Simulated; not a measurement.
# N2Co4, LDA: a self-consistent calculation at fixed positions

Program: an electronic-structure code (development build), plane waves with its own PAW datasets. The cell is a known structure type with other elements put in, at an estimated volume. It was generated, and needn't be a real material.

## Input

Lengths are in Å, energies in eV and positions fractional. Keys for the starting density, mixing and convergence are left out.

```yaml
crystal:
  lattice:
    - [2.603498, 0.0, 0.0]
    - [0.0, 4.508836, 0.0]
    - [0.0, 0.0, 4.160127]
  atoms:
    - { symbol: "N", position: [0.0, 0.0, 0.0] }
    - { symbol: "N", position: [0.5, 0.5, 0.5] }
    - { symbol: Co, position: [0.0, 0.351, 0.242], spin: 3, spin_axis: [-0.3317, 0.91143, 0.24347] }
    - { symbol: Co, position: [0.5, 0.149, 0.742], spin: 3, spin_axis: [-0.46862, -0.88015, -0.07568] }
    - { symbol: Co, position: [0.0, 0.649, 0.758], spin: 3, spin_axis: [0.66142, 0.46171, 0.59106] }
    - { symbol: Co, position: [0.5, 0.851, 0.258], spin: 3, spin_axis: [-0.44356, 0.79763, -0.40871] }
kpoints:
  mp_grid: { grid: [7, 4, 4], shift: [0.0, 0.0, 0.0] }
magnetization:
  noncollinear: true
  spin_orbit: false
scf:
  occupations: { method: gaussian, width: 0.0927 }
hamiltonian:
  pseudopotentials: { kind: paw }
  xc: lda
basis:
  ecutwfc: 420
```

## Result

- Free energy: -20999.2238 eV per cell, -3499.8706 eV per atom (its zero depends on the PAW datasets)
- Energy extrapolated to zero smearing: -20999.2119 eV per cell
- Valence electrons: 78
- k-points at the start of the run: 64
- Spin: spinor wavefunctions, with every site's spin moment under 0.01 μB

Electrons near each atom are the smooth valence density's integral over a sphere (radii in Å: N 1.02, Co 1.39). The spheres may overlap, only waves up to 11 Å⁻¹ are summed, and the values aren't ionic charges.

| Atom | Electrons |
|---|---|
| N 1 | 5.38 |
| N 2 | 5.38 |
| Co 3 | 18.16 |
| Co 4 | 18.16 |
| Co 5 | 18.16 |
| Co 6 | 18.16 |

Long-wave Fourier components of the smooth valence density, as its integral over the cell times exp(-iG·r), in electrons:

| h k l | d, Å | Re | Im |
|---|---|---|---|
| 0 1 1 | 3.058 | 5.05 | 0.00 |
| 0 1 -1 | 3.058 | 5.05 | 0.00 |
| 1 1 0 | 2.255 | -20.1 | 0.00 |
| 1 -1 0 | 2.255 | -20.1 | 0.00 |
| 0 2 0 | 2.254 | -7.58 | 0.00 |
| 1 0 1 | 2.207 | 6.83 | 0.00 |
| 1 0 -1 | 2.207 | 6.83 | 0.00 |
| 0 0 2 | 2.080 | -35.0 | 0.00 |
| 1 1 1 | 1.982 | -30.6 | 0.00 |
| 1 1 -1 | 1.982 | 30.6 | 0.00 |
| 1 -1 1 | 1.982 | 30.6 | 0.00 |
| 1 -1 -1 | 1.982 | -30.6 | 0.00 |
| 0 2 1 | 1.982 | 36.2 | 0.00 |
| 0 2 -1 | 1.982 | -36.2 | 0.00 |

This state isn't known to be the ground state.
